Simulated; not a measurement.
# Cl4MoBi2I, PBE: a self-consistent calculation at fixed positions

Program: an electronic-structure code (development build), plane waves with its own PAW datasets. The cell is a known structure type with other elements put in, then strained and with its atoms displaced. It was generated, and needn't be a real material.

## Input

Lengths are in Å, energies in eV and positions fractional. Keys for the starting density, mixing and convergence are left out.

```yaml
crystal:
  lattice:
    - [4.331255, -0.004794, 0.00394]
    - [-0.004794, 4.334236, -0.006019]
    - [0.009638, -0.014723, 10.645346]
  atoms:
    - { symbol: Cl, position: [0.414374, 0.992005, 0.853312] }
    - { symbol: Cl, position: [0.961511, 0.519585, 0.855657] }
    - { symbol: Cl, position: [0.461233, 0.955761, 0.146162] }
    - { symbol: Cl, position: [0.95091, 0.517588, 0.137008] }
    - { symbol: Mo, position: [0.992505, 0.023356, 0.021576] }
    - { symbol: Bi, position: [0.489709, 0.499607, 0.738704] }
    - { symbol: Bi, position: [0.517005, 0.47764, 0.251222] }
    - { symbol: I, position: [0.97365, 0.998168, 0.514441] }
kpoints:
  mp_grid: { grid: [4, 4, 2], shift: [0.0, 0.0, 0.0] }
magnetization:
  spin_polarized: false
scf:
  occupations: { method: fermi_dirac }
  lower_state_search: "off"
hamiltonian:
  pseudopotentials: { kind: paw }
  xc: pbe
basis:
  ecutwfc: 420
```

## Result

- Free energy: -41574.9272 eV per cell, -5196.8659 eV per atom (its zero depends on the PAW datasets)
- Energy extrapolated to zero smearing: -41574.8138 eV per cell
- Valence electrons: 89
- k-points at the start of the run: 20
- Spin: not polarised

Electrons near each atom are the smooth valence density's integral over a sphere (radii in Å: Cl 1.28, Mo 1.40, Bi 1.40, I 1.40). The spheres may overlap, only waves up to 11 Å⁻¹ are summed, and the values aren't ionic charges.

| Atom | Electrons |
|---|---|
| Cl 1 | 6.40 |
| Cl 2 | 6.40 |
| Cl 3 | 6.51 |
| Cl 4 | 6.57 |
| Mo 5 | 12.61 |
| Bi 6 | 12.88 |
| Bi 7 | 13.08 |
| I 8 | 15.04 |

Long-wave Fourier components of the smooth valence density, as its integral over the cell times exp(-iG·r), in electrons:

| h k l | d, Å | Re | Im |
|---|---|---|---|
| 0 0 1 | 10.645 | 12.1 | -0.16 |
| 0 0 2 | 5.323 | -3.50 | -7.21 |
| 0 1 0 | 4.334 | 2.00 | -0.10 |
| 1 0 0 | 4.331 | 2.50 | 2.01 |
| 0 1 -1 | 4.018 | -1.49 | 0.26 |
| 1 0 1 | 4.014 | 1.60 | -1.73 |
| 0 1 1 | 4.010 | -3.17 | -0.16 |
| 1 0 -1 | 4.009 | -4.04 | -2.54 |
| 0 0 3 | 3.548 | -16.1 | -0.84 |
| 0 1 -2 | 3.365 | 35.4 | 2.67 |
| 1 0 2 | 3.362 | 38.4 | -0.60 |
| 1 0 -2 | 3.357 | 35.2 | 4.98 |
| 0 1 2 | 3.356 | 36.4 | -3.37 |
| 1 -1 0 | 3.067 | 20.6 | -2.68 |

This state isn't known to be the ground state.
